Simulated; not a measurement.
# I2Li2O4H8, revPBE: a self-consistent calculation at fixed positions

Program: an electronic-structure code (development build), plane waves with its own PAW datasets. The cell is strained, with displaced atoms. It was generated, and needn't be a real material.

## Input

Lengths are in Å, energies in eV and positions fractional. Keys for the starting density, mixing and convergence are left out.

```yaml
crystal:
  lattice:
    - [5.502307, 0.077062, 0.078894]
    - [2.783841, 6.319026, 0.074152]
    - [1.26649, 3.131128, 6.099221]
  atoms:
    - { symbol: I, position: [0.251806, 0.132512, 0.226276] }
    - { symbol: I, position: [0.752366, 0.867441, 0.775628] }
    - { symbol: Li, position: [0.296461, 0.405705, 0.480732] }
    - { symbol: Li, position: [0.704817, 0.593792, 0.522193] }
    - { symbol: O, position: [0.983485, 0.706454, 0.306139] }
    - { symbol: O, position: [0.013113, 0.291036, 0.692814] }
    - { symbol: O, position: [0.606354, 0.479278, 0.309164] }
    - { symbol: O, position: [0.390926, 0.519037, 0.696776] }
    - { symbol: H, position: [0.977637, 0.710531, 0.167947] }
    - { symbol: H, position: [0.024523, 0.289179, 0.832071] }
    - { symbol: H, position: [0.065381, 0.813345, 0.290847] }
    - { symbol: H, position: [0.930851, 0.181444, 0.713006] }
    - { symbol: H, position: [0.563658, 0.626884, 0.174601] }
    - { symbol: H, position: [0.433812, 0.367797, 0.830744] }
    - { symbol: H, position: [0.728243, 0.363968, 0.260688] }
    - { symbol: H, position: [0.26812, 0.636471, 0.733021] }
kpoints:
  mp_grid: { grid: [4, 3, 3], shift: [0.0, 0.0, 0.0] }
magnetization:
  spin_polarized: false
scf:
  occupations: { method: methfessel_paxton, width: 0.036 }
  lower_state_search: "off"
hamiltonian:
  pseudopotentials: { kind: paw }
  xc: revpbe
basis:
  ecutwfc: 420
```

## Result

- Free energy: -17859.0689 eV per cell, -1116.1918 eV per atom (its zero depends on the PAW datasets)
- Energy extrapolated to zero smearing: -17859.0689 eV per cell
- Valence electrons: 72
- k-points at the start of the run: 19
- Spin: not polarised

Electrons near each atom are the smooth valence density's integral over a sphere (radii in Å: I 1.40, Li 1.40, O 0.95, H 0.66). The spheres may overlap, only waves up to 11 Å⁻¹ are summed, and the values aren't ionic charges.

| Atom | Electrons |
|---|---|
| I 1 | 15.15 |
| I 2 | 15.16 |
| Li 3 | 3.12 |
| Li 4 | 3.11 |
| O 5 | 6.05 |
| O 6 | 6.02 |
| O 7 | 6.04 |
| O 8 | 6.07 |
| H 9 | 1.07 |
| H 10 | 1.02 |
| H 11 | 1.04 |
| H 12 | 1.03 |
| H 13 | 1.08 |
| H 14 | 1.05 |
| H 15 | 1.06 |
| H 16 | 1.17 |

Long-wave Fourier components of the smooth valence density, as its integral over the cell times exp(-iG·r), in electrons:

| h k l | d, Å | Re | Im |
|---|---|---|---|
| 0 0 1 | 6.063 | -7.23 | 0.07 |
| 0 1 1 | 5.578 | 0.90 | 0.16 |
| 0 1 0 | 5.574 | -0.36 | -0.09 |
| 1 0 0 | 5.005 | 2.36 | 0.04 |
| 1 1 0 | 4.692 | -13.9 | 0.37 |
| 1 1 1 | 4.673 | -17.2 | 0.64 |
| 1 0 -1 | 3.871 | 16.7 | -0.29 |
| 1 0 1 | 3.848 | -16.3 | 0.35 |
| 0 1 2 | 3.400 | -16.1 | -0.03 |
| 0 1 -1 | 3.398 | 16.6 | 0.14 |
| 1 2 1 | 3.363 | 0.50 | 0.04 |
| 1 -1 -1 | 3.189 | 29.5 | -0.05 |
| 1 -1 0 | 3.182 | 23.9 | -0.22 |
| 1 1 -1 | 3.171 | 6.69 | -0.13 |

This state isn't known to be the ground state.
